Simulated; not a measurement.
# Rh4Si4WCu2S4, PBE: a self-consistent calculation at fixed positions

Program: an electronic-structure code (development build), plane waves with its own PAW datasets. The cell is a stack of two films. It was generated, and needn't be a real material.

## Input

Lengths are in Å, energies in eV and positions fractional. Keys for the starting density, mixing and convergence are left out.

```yaml
crystal:
  lattice:
    - [6.852046, 0.006804, -0.016938]
    - [1.912668, 4.717113, -0.007904]
    - [-0.022472, -0.006118, 9.06082]
  atoms:
    - { symbol: Rh, position: [0.056236, 0.746376, 0.145251] }
    - { symbol: Rh, position: [0.430494, 0.816229, 0.209284] }
    - { symbol: Rh, position: [0.081579, 0.240607, 0.331514] }
    - { symbol: Rh, position: [0.700748, 0.209837, 0.258075] }
    - { symbol: Si, position: [0.782058, 0.660188, 0.326853] }
    - { symbol: Si, position: [0.716576, 0.911886, 0.03889] }
    - { symbol: Si, position: [0.322119, 0.373565, 0.138651] }
    - { symbol: Si, position: [0.958493, 0.317528, 0.048296] }
    - { symbol: W, position: [0.207644, 0.355753, 0.836808] }
    - { symbol: Cu, position: [0.43997, 0.253915, 0.587762] }
    - { symbol: Cu, position: [0.192105, 0.873487, 0.854679] }
    - { symbol: S, position: [0.921121, 0.744904, 0.913576] }
    - { symbol: S, position: [0.742095, 0.864201, 0.490843] }
    - { symbol: S, position: [0.133391, 0.177645, 0.653728] }
    - { symbol: S, position: [0.475308, 0.462473, 0.775074] }
kpoints:
  mp_grid: { grid: [3, 4, 2], shift: [0.0, 0.5, 0.5] }
magnetization:
  spin_polarized: false
scf:
  occupations: { method: fermi_dirac }
  lower_state_search: "off"
hamiltonian:
  pseudopotentials: { kind: paw }
  xc: pbe
basis:
  ecutwfc: 420
```

## Result

- Free energy: -55391.7075 eV per cell, -3692.7805 eV per atom (its zero depends on the PAW datasets)
- Energy extrapolated to zero smearing: -55391.5541 eV per cell
- Valence electrons: 160
- k-points at the start of the run: 12
- Spin: not polarised

Electrons near each atom are the smooth valence density's integral over a sphere (radii in Å: Rh 1.40, Si 1.40, W 1.40, Cu 1.40, S 1.32). The spheres may overlap, only waves up to 11 Å⁻¹ are summed, and the values aren't ionic charges.

| Atom | Electrons |
|---|---|
| Rh 1 | 16.76 |
| Rh 2 | 16.11 |
| Rh 3 | 16.14 |
| Rh 4 | 16.18 |
| Si 5 | 4.40 |
| Si 6 | 4.28 |
| Si 7 | 3.74 |
| Si 8 | 3.28 |
| W 9 | 13.17 |
| Cu 10 | 18.68 |
| Cu 11 | 18.86 |
| S 12 | 6.22 |
| S 13 | 5.68 |
| S 14 | 5.73 |
| S 15 | 5.70 |

Long-wave Fourier components of the smooth valence density, as its integral over the cell times exp(-iG·r), in electrons:

| h k l | d, Å | Re | Im |
|---|---|---|---|
| 0 0 1 | 9.061 | 11.7 | -18.4 |
| 1 0 0 | 6.347 | 6.08 | -32.4 |
| 1 0 -1 | 5.209 | -6.82 | -6.59 |
| 1 0 1 | 5.189 | 46.5 | -18.1 |
| 1 1 0 | 4.734 | 2.24 | 12.0 |
| 0 1 0 | 4.715 | 12.9 | -11.6 |
| 0 0 2 | 4.530 | -34.9 | 2.30 |
| 1 1 -1 | 4.203 | 27.7 | 2.82 |
| 1 1 1 | 4.188 | 3.98 | -5.99 |
| 0 1 -1 | 4.185 | -4.82 | 40.8 |
| 0 1 1 | 4.180 | 7.03 | 29.1 |
| 1 0 -2 | 3.695 | -7.62 | -14.4 |
| 1 0 2 | 3.680 | 8.59 | 32.2 |
| 1 1 -2 | 3.280 | -40.8 | 11.1 |

This state isn't known to be the ground state.
